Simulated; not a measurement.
# Tl2Pr6, r2SCAN +U: a self-consistent calculation at fixed positions

Program: an electronic-structure code (development build), plane waves with its own PAW datasets. The cell is strained, with displaced atoms. It was generated, and needn't be a real material.

## Input

Lengths are in Å, energies in eV and positions fractional. Keys for the starting density, mixing and convergence are left out.

```yaml
crystal:
  lattice:
    - [10.000322, 0.111312, -0.028732]
    - [0.055656, 4.972016, 0.036445]
    - [-0.014366, 0.036445, 4.880099]
  atoms:
    - { symbol: Tl, position: [0.00782, 0.985341, 0.998137] }
    - { symbol: Tl, position: [0.505089, 0.981694, 0.018225] }
    - { symbol: Pr, position: [0.992823, 0.503849, 0.49645], spin: 2.0 }
    - { symbol: Pr, position: [0.495314, 0.48155, 0.508232], spin: 2.0 }
    - { symbol: Pr, position: [0.246822, 0.003224, 0.486082], spin: 2.0 }
    - { symbol: Pr, position: [0.749355, 0.98545, 0.521379], spin: 2.0 }
    - { symbol: Pr, position: [0.243125, 0.518425, 0.99963], spin: 2.0 }
    - { symbol: Pr, position: [0.751239, 0.506393, 0.99241], spin: 2.0 }
kpoints:
  mp_grid: { grid: [2, 4, 4], shift: [0.5, 0.5, 0.5] }
magnetization:
  spin_polarized: true
scf:
  occupations: { method: fermi_dirac }
hamiltonian:
  pseudopotentials: { kind: paw }
  xc: r2scan
  hubbard:
    projectors: all-electron-ortho-atomic
    sites: [{ species: Pr, l: f, u_eff: 3.69 }]
basis:
  ecutwfc: 500
```

## Result

- Free energy: -64609.7292 eV per cell, -8076.2162 eV per atom (its zero depends on the PAW datasets)
- Energy extrapolated to zero smearing: -64609.6330 eV per cell
- Valence electrons: 104
- k-points at the start of the run: 16
- Spin: collinear
- Total spin moment of the cell: about 15.9 μB

Electrons near each atom are the smooth valence density's integral over a sphere (radii in Å: Tl 1.40, Pr 1.40). The spheres may overlap, only waves up to 11 Å⁻¹ are summed, and the values aren't ionic charges. The spin moments are the program's own, from other spheres that don't overlap.

| Atom | Electrons | Spin moment, μB |
|---|---|---|
| Tl 1 | 11.45 | -0.09 |
| Tl 2 | 11.43 | -0.10 |
| Pr 3 | 10.48 | 2.41 |
| Pr 4 | 10.45 | 2.39 |
| Pr 5 | 10.47 | 2.39 |
| Pr 6 | 10.47 | 2.39 |
| Pr 7 | 10.47 | 2.38 |
| Pr 8 | 10.48 | 2.41 |

Long-wave Fourier components of the smooth valence density, as its integral over the cell times exp(-iG·r), in electrons:

| h k l | d, Å | Re | Im |
|---|---|---|---|
| 1 0 0 | 9.998 | 0.78 | -0.01 |
| 2 0 0 | 4.999 | 1.93 | -1.38 |
| 0 1 0 | 4.971 | 2.01 | 3.39 |
| 0 0 1 | 4.880 | 2.11 | 0.12 |
| 1 1 0 | 4.491 | -0.69 | 0.63 |
| 1 -1 0 | 4.412 | 0.00 | -1.40 |
| 1 0 -1 | 4.396 | 2.54 | -0.83 |
| 1 0 1 | 4.375 | -1.86 | 0.31 |
| 2 1 0 | 3.565 | 2.96 | -2.69 |
| 0 1 1 | 3.508 | 2.81 | 1.79 |
| 2 0 -1 | 3.502 | 2.78 | -1.18 |
| 2 -1 0 | 3.486 | 2.51 | -1.68 |
| 2 0 1 | 3.481 | 2.63 | -3.74 |
| 0 1 -1 | 3.457 | 2.77 | 3.84 |

This state isn't known to be the ground state. An open f shell has many self-consistent states, and a run often ends in a higher one.
